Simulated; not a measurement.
# Ga4Mn2Co2, a composed functional: a self-consistent calculation at fixed positions

Program: an electronic-structure code (development build), plane waves with its own PAW datasets. The cell is strained, with displaced atoms. It was generated, and needn't be a real material.

## Input

Lengths are in Å, energies in eV and positions fractional. Keys for the starting density, mixing and convergence are left out.

```yaml
crystal:
  lattice:
    - [-2.886935, 0.000176, 2.89575]
    - [2.888557, -0.001522, 2.897372]
    - [-0.001698, 5.794796, -0.001346]
  atoms:
    - { symbol: Ga, position: [0.982554, 0.498842, 0.213747] }
    - { symbol: Ga, position: [0.497239, 0.925652, 0.738902] }
    - { symbol: Ga, position: [0.014695, 0.47472, 0.765786] }
    - { symbol: Ga, position: [0.509437, 0.051368, 0.2518] }
    - { symbol: Mn, position: [0.019808, 0.0758, 0.480528] }
    - { symbol: Mn, position: [0.468428, 0.457607, 0.974037] }
    - { symbol: Co, position: [0.992629, 0.000794, 0.042885] }
    - { symbol: Co, position: [0.471989, 0.417378, 0.522259] }
kpoints:
  mp_grid: { grid: [5, 5, 3], shift: [0.0, 0.0, 0.5] }
magnetization:
  spin_polarized: false
scf:
  occupations: { method: fermi_dirac }
  lower_state_search: "off"
hamiltonian:
  pseudopotentials: { kind: paw }
  xc: { exchange: r2scan, correlation: pbesol }
basis:
  ecutwfc: 500
```

## Result

- Free energy: -33265.5831 eV per cell, -4158.1979 eV per atom (its zero depends on the PAW datasets)
- Energy extrapolated to zero smearing: -33265.4395 eV per cell
- Valence electrons: 116
- k-points at the start of the run: 38
- Spin: not polarised

Electrons near each atom are the smooth valence density's integral over a sphere (radii in Å: Ga 1.40, Mn 1.40, Co 1.39). The spheres may overlap, only waves up to 11 Å⁻¹ are summed, and the values aren't ionic charges.

| Atom | Electrons |
|---|---|
| Ga 1 | 12.72 |
| Ga 2 | 12.49 |
| Ga 3 | 12.72 |
| Ga 4 | 12.78 |
| Mn 5 | 15.03 |
| Mn 6 | 15.11 |
| Co 7 | 17.16 |
| Co 8 | 17.20 |

Long-wave Fourier components of the smooth valence density, as its integral over the cell times exp(-iG·r), in electrons:

| h k l | d, Å | Re | Im |
|---|---|---|---|
| 0 0 1 | 5.795 | 2.39 | -1.22 |
| 0 1 0 | 4.091 | -0.60 | -16.5 |
| 1 0 0 | 4.089 | 0.25 | -5.19 |
| 0 1 -1 | 3.343 | 5.25 | 17.2 |
| 1 0 1 | 3.341 | 11.3 | -6.10 |
| 0 1 1 | 3.341 | -5.12 | -0.52 |
| 1 0 -1 | 3.341 | 4.64 | 10.6 |
| 0 0 2 | 2.897 | 7.70 | -7.30 |
| 1 1 0 | 2.897 | 5.59 | 4.84 |
| 1 -1 0 | 2.888 | 9.73 | 2.21 |
| 1 1 -1 | 2.591 | -3.44 | 3.86 |
| 1 1 1 | 2.590 | 5.26 | 1.30 |
| 1 -1 1 | 2.585 | -8.69 | -0.14 |
| 1 -1 -1 | 2.584 | 6.34 | 0.90 |

This state isn't known to be the ground state.
